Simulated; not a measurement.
# K4OBr2, PBE: a self-consistent calculation at fixed positions

Program: an electronic-structure code (development build), plane waves with its own PAW datasets. The cell matches entry 9007797 of the Crystallography Open Database, at 1.003 times its volume per atom.

## Input

Lengths are in Å, energies in eV and positions fractional. Keys for the starting density, mixing and convergence are left out.

```yaml
crystal:
  lattice:
    - [0.0, 5.14969, 0.0]
    - [5.14969, 0.0, 0.0]
    - [2.574845, 2.574845, -8.271032]
  atoms:
    - { symbol: K, position: [0.5, 0.0, 0.0], spin: 0.1429 }
    - { symbol: K, position: [0.0, 0.5, 0.0], spin: 0.1429 }
    - { symbol: K, position: [0.1553, 0.1553, 0.6894], spin: 0.1429 }
    - { symbol: K, position: [0.8447, 0.8447, 0.3106], spin: 0.1429 }
    - { symbol: O, position: [0.0, 0.0, 0.0], spin: 0.1429 }
    - { symbol: Br, position: [0.3539, 0.3539, 0.2922], spin: 0.1429 }
    - { symbol: Br, position: [0.6461, 0.6461, 0.7078], spin: 0.1429 }
kpoints:
  mp_grid: { grid: [4, 4, 2], shift: [0.5, 0.5, 0.5] }
magnetization:
  spin_polarized: true
scf:
  occupations: { method: fermi_dirac, width: 0.0479 }
hamiltonian:
  pseudopotentials: { kind: paw }
  xc: pbe
basis:
  ecutwfc: 420
total_charge: 1.0
```

## Result

- Free energy: -12295.6279 eV per cell, -1756.5183 eV per atom (its zero depends on the PAW datasets)
- Energy extrapolated to zero smearing: -12295.6164 eV per cell
- Valence electrons: 55
- k-points at the start of the run: 10
- Spin: collinear
- Total spin moment of the cell: about 1.0 μB

Electrons near each atom are the smooth valence density's integral over a sphere (radii in Å: K 1.40, O 0.95, Br 1.40). The spheres may overlap, only waves up to 11 Å⁻¹ are summed, and the values aren't ionic charges. The spin moments are the program's own, from other spheres that don't overlap.

| Atom | Electrons | Spin moment, μB |
|---|---|---|
| K 1 | 7.85 | 0.01 |
| K 2 | 7.85 | 0.01 |
| K 3 | 7.82 | 0.00 |
| K 4 | 7.82 | 0.00 |
| O 5 | 5.41 | 0.85 |
| Br 6 | 6.03 | 0.03 |
| Br 7 | 6.03 | 0.03 |

Long-wave Fourier components of the smooth valence density, as its integral over the cell times exp(-iG·r), in electrons:

| h k l | d, Å | Re | Im |
|---|---|---|---|
| 0 0 1 | 8.271 | 12.7 | 0.00 |
| 0 1 0 | 4.917 | 6.96 | 0.00 |
| 0 1 1 | 4.917 | 6.96 | 0.00 |
| 1 0 0 | 4.917 | 6.96 | 0.00 |
| 1 0 1 | 4.917 | 6.96 | 0.00 |
| 0 0 2 | 4.136 | 0.97 | 0.00 |
| 0 1 2 | 3.764 | 0.91 | 0.00 |
| 0 1 -1 | 3.764 | 0.92 | 0.00 |
| 1 0 2 | 3.764 | 0.91 | 0.00 |
| 1 0 -1 | 3.764 | 0.92 | 0.00 |
| 1 1 1 | 3.641 | 12.9 | 0.00 |
| 1 -1 0 | 3.641 | 12.9 | 0.00 |
| 1 1 0 | 3.333 | -12.1 | 0.00 |
| 1 1 2 | 3.333 | -12.1 | 0.00 |

This state isn't known to be the ground state.
